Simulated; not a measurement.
# Ag, r2SCAN: a self-consistent calculation at fixed positions

Program: an electronic-structure code (development build), plane waves with its own PAW datasets. The cell matches entry 1509146 of the Crystallography Open Database, at 0.967 times its volume per atom.

## Input

Lengths are in Å, energies in eV and positions fractional. Keys for the starting density, mixing and convergence are left out.

```yaml
crystal:
  lattice:
    - [0.0, 2.01256348, 2.01256348]
    - [2.01256348, 0.0, 2.01256348]
    - [2.01256348, 2.01256348, 0.0]
  atoms:
    - { symbol: Ag, position: [0.0, 0.0, 0.0] }
kpoints:
  mp_grid: { grid: [8, 8, 8], shift: [0.0, 0.0, 0.0] }
magnetization:
  spin_polarized: false
scf:
  occupations: { method: cold, width: 0.0416 }
  lower_state_search: "off"
hamiltonian:
  pseudopotentials: { kind: paw }
  xc: r2scan
basis:
  ecutwfc: 500
```

## Result

- Free energy: -7603.8898 eV per cell, -7603.8898 eV per atom (its zero depends on the PAW datasets)
- Energy extrapolated to zero smearing: -7603.8897 eV per cell
- Valence electrons: 19
- k-points at the start of the run: 29
- Spin: not polarised

Electrons near each atom are the smooth valence density's integral over a sphere (radii in Å: Ag 1.40). The spheres may overlap, only waves up to 11 Å⁻¹ are summed, and the values aren't ionic charges.

| Atom | Electrons |
|---|---|
| Ag 1 | 18.20 |

Long-wave Fourier components of the smooth valence density, as its integral over the cell times exp(-iG·r), in electrons:

| h k l | d, Å | Re | Im |
|---|---|---|---|
| 0 0 1 | 2.324 | 10.0 | 0.00 |
| 0 1 0 | 2.324 | 10.0 | 0.00 |
| 1 0 0 | 2.324 | 10.0 | 0.00 |
| 1 1 1 | 2.324 | 10.0 | 0.00 |
| 0 1 1 | 2.013 | 8.45 | 0.00 |
| 1 0 1 | 2.013 | 8.45 | 0.00 |
| 1 1 0 | 2.013 | 8.45 | 0.00 |
| 0 1 -1 | 1.423 | 4.46 | 0.00 |
| 1 0 -1 | 1.423 | 4.46 | 0.00 |
| 1 1 2 | 1.423 | 4.46 | 0.00 |
| 1 2 1 | 1.423 | 4.46 | 0.00 |
| 1 -1 0 | 1.423 | 4.46 | 0.00 |
| 2 1 1 | 1.423 | 4.46 | 0.00 |
| 0 1 2 | 1.214 | 2.79 | 0.00 |

This state isn't known to be the ground state.
